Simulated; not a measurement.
# Se4Cm2, PBE +U: a self-consistent calculation at fixed positions

Program: an electronic-structure code (development build), plane waves with its own PAW datasets. The cell is strained, with displaced atoms. It was generated, and needn't be a real material.

## Input

Lengths are in Å, energies in eV and positions fractional. Keys for the starting density, mixing and convergence are left out.

```yaml
crystal:
  lattice:
    - [4.039945, 0.011877, -0.003762]
    - [0.011877, 4.098452, -0.024749]
    - [-0.007686, -0.050567, 8.345193]
  atoms:
    - { symbol: Se, position: [0.029888, 0.00588, 0.011015] }
    - { symbol: Se, position: [0.506574, 0.462657, 0.988798] }
    - { symbol: Se, position: [0.466011, 0.972275, 0.629179] }
    - { symbol: Se, position: [0.935977, 0.468128, 0.350266] }
    - { symbol: Cm, position: [0.428513, 0.941654, 0.277594] }
    - { symbol: Cm, position: [0.046078, 0.438597, 0.769168] }
kpoints:
  mp_grid: { grid: [5, 5, 2], shift: [0.0, 0.0, 0.0] }
magnetization:
  spin_polarized: true
scf:
  occupations: { method: fermi_dirac }
hamiltonian:
  pseudopotentials: { kind: paw }
  xc: pbe
  hubbard:
    projectors: all-electron-ortho-atomic
    sites: [{ species: Cm, l: f, u_eff: 4.69 }]
basis:
  ecutwfc: 420
```

## Result

- Free energy: -54271.4102 eV per cell, -9045.2350 eV per atom (its zero depends on the PAW datasets)
- Energy extrapolated to zero smearing: -54271.3879 eV per cell
- Valence electrons: 100
- k-points at the start of the run: 26
- Spin: collinear
- Total spin moment of the cell: about 13.9 μB

Electrons near each atom are the smooth valence density's integral over a sphere (radii in Å: Se 1.40, Cm 1.40). The spheres may overlap, only waves up to 11 Å⁻¹ are summed, and the values aren't ionic charges. The spin moments are the program's own, from other spheres that don't overlap.

| Atom | Electrons | Spin moment, μB |
|---|---|---|
| Se 1 | 15.14 | -0.05 |
| Se 2 | 15.16 | -0.05 |
| Se 3 | 15.12 | -0.08 |
| Se 4 | 15.15 | -0.07 |
| Cm 5 | 15.34 | 6.73 |
| Cm 6 | 15.46 | 6.62 |

Long-wave Fourier components of the smooth valence density, as its integral over the cell times exp(-iG·r), in electrons:

| h k l | d, Å | Re | Im |
|---|---|---|---|
| 0 0 1 | 8.345 | 9.88 | -1.08 |
| 0 0 2 | 4.172 | -2.99 | 6.65 |
| 0 1 0 | 4.098 | 0.46 | -3.99 |
| 1 0 0 | 4.040 | -0.20 | -8.38 |
| 0 1 -1 | 3.696 | -9.05 | -0.37 |
| 0 1 1 | 3.661 | 0.91 | -8.60 |
| 1 0 -1 | 3.639 | 0.53 | -3.71 |
| 1 0 1 | 3.634 | 8.42 | -1.02 |
| 0 1 -2 | 2.942 | -0.77 | 20.8 |
| 0 1 2 | 2.906 | 7.03 | -24.6 |
| 1 0 -2 | 2.905 | 1.23 | -12.6 |
| 1 0 2 | 2.900 | -8.02 | 19.8 |
| 1 1 0 | 2.885 | -13.2 | -18.0 |
| 1 -1 0 | 2.869 | -16.5 | -2.10 |

This state isn't known to be the ground state. An open f shell has many self-consistent states, and a run often ends in a higher one.
